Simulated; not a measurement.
# LuS2Cs, a composed functional: a self-consistent calculation at fixed positions

Program: an electronic-structure code (development build), plane waves with its own PAW datasets. The cell is a known structure type with other elements put in, at an estimated volume. It was generated, and needn't be a real material.

## Input

Lengths are in Å, energies in eV and positions fractional. Keys for the starting density, mixing and convergence are left out.

```yaml
crystal:
  lattice:
    - [2.097572, 3.6331, 0.0]
    - [-2.097572, 3.6331, 0.0]
    - [0.0, -2.422063, 7.088781]
  atoms:
    - { symbol: Lu, position: [0.0, 0.0, 0.0] }
    - { symbol: S, position: [0.25716, 0.25716, 0.77148] }
    - { symbol: S, position: [0.74284, 0.74284, 0.22852] }
    - { symbol: Cs, position: [0.5, 0.5, 0.5] }
kpoints:
  mp_grid: { grid: [5, 5, 3], shift: [0.0, 0.0, 0.0] }
magnetization:
  spin_polarized: false
scf:
  occupations: { method: methfessel_paxton, width: 0.2971 }
  lower_state_search: "off"
hamiltonian:
  pseudopotentials: { kind: paw }
  xc: { exchange: { rpw86: 0.76, pbe: 0.24 }, correlation: lda }
basis:
  ecutwfc: 420
```

## Result

- Free energy: -22510.0344 eV per cell, -5627.5086 eV per atom (its zero depends on the PAW datasets)
- Energy extrapolated to zero smearing: -22510.0344 eV per cell
- Valence electrons: 46
- k-points at the start of the run: 24
- Spin: not polarised

Electrons near each atom are the smooth valence density's integral over a sphere (radii in Å: Lu 1.40, S 1.32, Cs 1.40). The spheres may overlap, only waves up to 11 Å⁻¹ are summed, and the values aren't ionic charges.

| Atom | Electrons |
|---|---|
| Lu 1 | 22.63 |
| S 2 | 5.42 |
| S 3 | 5.42 |
| Cs 4 | 6.83 |

Long-wave Fourier components of the smooth valence density, as its integral over the cell times exp(-iG·r), in electrons:

| h k l | d, Å | Re | Im |
|---|---|---|---|
| 0 0 1 | 7.089 | 17.1 | 0.00 |
| 0 1 0 | 3.581 | 14.3 | 0.00 |
| 1 0 0 | 3.581 | 14.3 | 0.00 |
| 1 1 -1 | 3.581 | 14.3 | 0.00 |
| 0 0 2 | 3.544 | 16.0 | 0.00 |
| 0 1 -1 | 3.438 | 15.5 | 0.00 |
| 1 0 -1 | 3.438 | 15.5 | 0.00 |
| 1 1 0 | 3.438 | 15.5 | 0.00 |
| 0 1 1 | 3.000 | 25.6 | 0.00 |
| 1 0 1 | 3.000 | 25.6 | 0.00 |
| 1 1 -2 | 3.000 | 25.6 | 0.00 |
| 0 1 -2 | 2.763 | 12.7 | 0.00 |
| 1 0 -2 | 2.763 | 12.7 | 0.00 |
| 1 1 1 | 2.763 | 12.7 | 0.00 |

This state isn't known to be the ground state.
